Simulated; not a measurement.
# N8, revPBE: a self-consistent calculation at fixed positions

Program: an electronic-structure code (development build), plane waves with its own PAW datasets. The cell is strained, with displaced atoms. It was generated, and needn't be a real material.

## Input

Lengths are in Å, energies in eV and positions fractional. Keys for the starting density, mixing and convergence are left out.

```yaml
crystal:
  lattice:
    - [5.772196, 0.031421, 0.222342]
    - [0.031421, 5.772728, -0.07616]
    - [0.222342, -0.07616, 5.772972]
  atoms:
    - { symbol: "N", position: [0.078569, 0.074636, 0.07889] }
    - { symbol: "N", position: [0.431441, 0.930232, 0.575093] }
    - { symbol: "N", position: [0.577988, 0.423119, 0.923711] }
    - { symbol: "N", position: [0.928682, 0.581559, 0.426141] }
    - { symbol: "N", position: [0.963538, 0.96481, 0.960968] }
    - { symbol: "N", position: [0.538393, 0.032503, 0.454426] }
    - { symbol: "N", position: [0.464919, 0.540983, 0.0402] }
    - { symbol: "N", position: [0.039023, 0.468219, 0.546633] }
kpoints:
  mp_grid: { grid: [3, 3, 3], shift: [0.5, 0.5, 0.5] }
magnetization:
  spin_polarized: false
scf:
  occupations: { method: gaussian, width: 0.2182 }
  lower_state_search: "off"
hamiltonian:
  pseudopotentials: { kind: paw }
  xc: revpbe
basis:
  ecutwfc: 420
```

## Result

- Free energy: -3081.6768 eV per cell, -385.2096 eV per atom (its zero depends on the PAW datasets)
- Energy extrapolated to zero smearing: -3081.6768 eV per cell
- Valence electrons: 40
- k-points at the start of the run: 14
- Spin: not polarised

Electrons near each atom are the smooth valence density's integral over a sphere (radii in Å: N 1.02). The spheres may overlap, only waves up to 11 Å⁻¹ are summed, and the values aren't ionic charges.

| Atom | Electrons |
|---|---|
| N 1 | 5.28 |
| N 2 | 5.59 |
| N 3 | 5.48 |
| N 4 | 5.23 |
| N 5 | 5.28 |
| N 6 | 5.59 |
| N 7 | 5.48 |
| N 8 | 5.22 |

Long-wave Fourier components of the smooth valence density, as its integral over the cell times exp(-iG·r), in electrons:

| h k l | d, Å | Re | Im |
|---|---|---|---|
| 0 1 0 | 5.771 | 0.23 | 0.31 |
| 1 0 0 | 5.759 | -0.08 | 0.07 |
| 0 0 1 | 5.759 | 0.02 | -0.04 |
| 1 0 1 | 4.239 | -0.12 | -2.38 |
| 0 1 -1 | 4.133 | -0.24 | -2.59 |
| 1 1 0 | 4.102 | -0.27 | -2.52 |
| 1 -1 0 | 4.051 | -0.14 | -2.78 |
| 0 1 1 | 4.022 | 0.03 | -3.43 |
| 1 0 -1 | 3.924 | 0.12 | 2.27 |
| 1 -1 1 | 3.434 | 22.8 | -1.46 |
| 1 1 1 | 3.399 | 22.9 | 0.43 |
| 1 1 -1 | 3.286 | 22.4 | -1.62 |
| 1 -1 -1 | 3.205 | 21.7 | 1.25 |
| 0 2 0 | 2.885 | 18.3 | -0.43 |

This state isn't known to be the ground state.
